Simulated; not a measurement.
# Au4Sn2, r2SCAN: a self-consistent calculation at fixed positions

Program: an electronic-structure code (development build), plane waves with its own PAW datasets. The cell is a known structure type with other elements put in, at an estimated volume. It was generated, and needn't be a real material.

## Input

Lengths are in Å, energies in eV and positions fractional. Keys for the starting density, mixing and convergence are left out.

```yaml
crystal:
  lattice:
    - [4.839547, 0.0, 0.0]
    - [-2.419773, 4.191174, 0.0]
    - [0.0, 0.0, 5.928523]
  atoms:
    - { symbol: Au, position: [0.3333, 0.6667, 0.75] }
    - { symbol: Au, position: [0.6666, 0.3333, 0.25] }
    - { symbol: Sn, position: [0.3333, 0.6667, 0.25] }
    - { symbol: Sn, position: [0.6666, 0.3333, 0.75] }
    - { symbol: Au, position: [0.0, 0.0, 0.0] }
    - { symbol: Au, position: [0.0, 0.0, 0.5] }
kpoints:
  mp_grid: { grid: [4, 4, 3], shift: [0.0, 0.0, 0.5] }
magnetization:
  spin_polarized: false
scf:
  occupations: { method: fermi_dirac, width: 0.0816 }
  lower_state_search: "off"
hamiltonian:
  pseudopotentials: { kind: paw }
  xc: r2scan
basis:
  ecutwfc: 500
```

## Result

- Free energy: -64730.7012 eV per cell, -10788.4502 eV per atom (its zero depends on the PAW datasets)
- Energy extrapolated to zero smearing: -64730.6435 eV per cell
- Valence electrons: 104
- k-points at the start of the run: 14
- Spin: not polarised

Electrons near each atom are the smooth valence density's integral over a sphere (radii in Å: Au 1.40, Sn 1.40). The spheres may overlap, only waves up to 11 Å⁻¹ are summed, and the values aren't ionic charges.

| Atom | Electrons |
|---|---|
| Au 1 | 17.90 |
| Au 2 | 17.90 |
| Sn 3 | 12.21 |
| Sn 4 | 12.21 |
| Au 5 | 17.77 |
| Au 6 | 17.77 |

Long-wave Fourier components of the smooth valence density, as its integral over the cell times exp(-iG·r), in electrons:

| h k l | d, Å | Re | Im |
|---|---|---|---|
| 0 1 0 | 4.191 | 4.46 | 0.00 |
| 1 -1 0 | 4.191 | 4.45 | -0.01 |
| 1 0 0 | 4.191 | 4.45 | -0.01 |
| 0 1 1 | 3.422 | -6.95 | 0.00 |
| 0 1 -1 | 3.422 | 6.95 | 0.00 |
| 1 0 1 | 3.422 | 6.95 | 0.00 |
| 1 0 -1 | 3.422 | -6.95 | 0.00 |
| 1 -1 1 | 3.422 | -6.95 | 0.00 |
| 1 -1 -1 | 3.422 | 6.95 | 0.00 |
| 0 0 2 | 2.964 | -16.0 | 0.00 |
| 0 1 2 | 2.420 | 34.6 | 0.00 |
| 0 1 -2 | 2.420 | 34.6 | 0.00 |
| 1 0 2 | 2.420 | 34.6 | 0.00 |
| 1 0 -2 | 2.420 | 34.6 | 0.00 |

This state isn't known to be the ground state.
